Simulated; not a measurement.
# Ga2Na2As4K4, PBE: a self-consistent calculation at fixed positions

Program: an electronic-structure code (development build), plane waves with its own PAW datasets. The cell is strained, with displaced atoms. It was generated, and needn't be a real material.

## Input

Lengths are in Å, energies in eV and positions fractional. Keys for the starting density, mixing and convergence are left out.

```yaml
crystal:
  lattice:
    - [-0.001365, 0.030293, 6.626747]
    - [6.802433, 0.087246, -0.001398]
    - [3.497844, 7.508832, -3.279951]
  atoms:
    - { symbol: Ga, position: [0.75226, 0.490195, 0.99996] }
    - { symbol: Ga, position: [0.247648, 0.493692, 0.997826] }
    - { symbol: Na, position: [0.248081, 0.988647, 0.005641] }
    - { symbol: Na, position: [0.741368, 0.00449, 0.993827] }
    - { symbol: As, position: [0.604889, 0.613931, 0.197257] }
    - { symbol: As, position: [0.399152, 0.390465, 0.809105] }
    - { symbol: As, position: [0.902801, 0.801718, 0.809097] }
    - { symbol: As, position: [0.082785, 0.209732, 0.181333] }
    - { symbol: K, position: [0.826337, 0.417559, 0.652236] }
    - { symbol: K, position: [0.179285, 0.582492, 0.347992] }
    - { symbol: K, position: [0.681954, 0.057391, 0.361276] }
    - { symbol: K, position: [0.333049, 0.922091, 0.661318] }
kpoints:
  mp_grid: { grid: [3, 3, 3], shift: [0.0, 0.0, 0.0] }
magnetization:
  spin_polarized: false
scf:
  occupations: { method: cold, width: 0.0548 }
  lower_state_search: "off"
hamiltonian:
  pseudopotentials: { kind: paw }
  xc: pbe
basis:
  ecutwfc: 420
```

## Result

- Free energy: -36120.4783 eV per cell, -3010.0399 eV per atom (its zero depends on the PAW datasets)
- Energy extrapolated to zero smearing: -36120.4783 eV per cell
- Valence electrons: 140
- k-points at the start of the run: 14
- Spin: not polarised

Electrons near each atom are the smooth valence density's integral over a sphere (radii in Å: Ga 1.40, Na 1.40, As 1.40, K 1.40). The spheres may overlap, only waves up to 11 Å⁻¹ are summed, and the values aren't ionic charges.

| Atom | Electrons |
|---|---|
| Ga 1 | 12.00 |
| Ga 2 | 11.96 |
| Na 3 | 8.32 |
| Na 4 | 8.34 |
| As 5 | 14.00 |
| As 6 | 14.07 |
| As 7 | 14.07 |
| As 8 | 14.12 |
| K 9 | 7.84 |
| K 10 | 7.84 |
| K 11 | 7.84 |
| K 12 | 7.84 |

Long-wave Fourier components of the smooth valence density, as its integral over the cell times exp(-iG·r), in electrons:

| h k l | d, Å | Re | Im |
|---|---|---|---|
| 0 0 1 | 7.478 | 43.2 | 0.99 |
| 0 1 1 | 6.252 | -18.2 | -1.05 |
| 0 1 0 | 6.132 | -19.5 | 0.10 |
| 1 0 0 | 6.079 | 1.06 | 1.54 |
| 1 0 -1 | 6.038 | 0.29 | -0.13 |
| 1 -1 -1 | 4.747 | -1.63 | -0.20 |
| 1 1 0 | 4.745 | -0.85 | -0.21 |
| 0 1 2 | 4.071 | -3.78 | -2.90 |
| 1 1 1 | 4.051 | -24.0 | -0.77 |
| 1 -1 -2 | 4.029 | -22.7 | -1.12 |
| 1 0 1 | 4.002 | 2.51 | -1.78 |
| 1 -1 0 | 3.988 | 20.2 | 2.78 |
| 0 1 -1 | 3.973 | -3.99 | -2.64 |
| 1 0 -2 | 3.966 | 1.12 | 1.60 |

This state isn't known to be the ground state.
